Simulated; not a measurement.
# Co, a composed functional: a self-consistent calculation at fixed positions

Program: an electronic-structure code (development build), plane waves with its own PAW datasets. The system is an isolated atom, molecule or cluster in a periodic box.

## Input

Lengths are in Å, energies in eV and positions fractional. Keys for the starting density, mixing and convergence are left out.

```yaml
crystal:
  lattice:
    - [7.266104, 0.0, 0.0]
    - [0.0, 7.266104, 0.0]
    - [0.0, 0.0, 7.266104]
  atoms:
    - { symbol: Co, position: [0.5, 0.5, 0.5], spin: 3.0 }
kpoints:
  mp_grid: { grid: [1, 1, 1], shift: [0.0, 0.0, 0.0] }
magnetization:
  spin_polarized: true
scf:
  occupations: { method: fermi_dirac }
hamiltonian:
  pseudopotentials: { kind: paw }
  xc: { exchange: { b88: 0.65, rpbe: 0.35 }, correlation: lyp }
basis:
  ecutwfc: 420
```

## Result

- Free energy: -5129.5290 eV per cell, -5129.5290 eV per atom (its zero depends on the PAW datasets)
- Energy extrapolated to zero smearing: -5129.4541 eV per cell
- Valence electrons: 17
- k-points at the start of the run: 1 (the crystal's symmetry wasn't imposed)
- Spin: collinear
- Total spin moment of the cell: about 3.0 μB

Electrons near each atom are the smooth valence density's integral over a sphere (radii in Å: Co 1.39). The spheres may overlap, only waves up to 11 Å⁻¹ are summed, and the values aren't ionic charges. The spin moments are the program's own, from other spheres that don't overlap.

| Atom | Electrons | Spin moment, μB |
|---|---|---|
| Co 1 | 15.67 | 2.99 |

Long-wave Fourier components of the smooth valence density, as its integral over the cell times exp(-iG·r), in electrons:

| h k l | d, Å | Re | Im |
|---|---|---|---|
| 0 0 1 | 7.266 | -15.9 | 0.00 |
| 0 1 0 | 7.266 | -15.9 | 0.00 |
| 1 0 0 | 7.266 | -15.9 | 0.00 |
| 0 1 1 | 5.138 | 15.0 | 0.00 |
| 0 1 -1 | 5.138 | 15.0 | 0.00 |
| 1 0 1 | 5.138 | 15.0 | 0.00 |
| 1 0 -1 | 5.138 | 15.0 | 0.00 |
| 1 1 0 | 5.138 | 15.0 | 0.00 |
| 1 -1 0 | 5.138 | 15.0 | 0.00 |
| 1 1 1 | 4.195 | -14.2 | 0.00 |
| 1 1 -1 | 4.195 | -14.2 | 0.00 |
| 1 -1 1 | 4.195 | -14.2 | 0.00 |
| 1 -1 -1 | 4.195 | -14.2 | 0.00 |
| 0 0 2 | 3.633 | 13.6 | 0.00 |

This state isn't known to be the ground state.
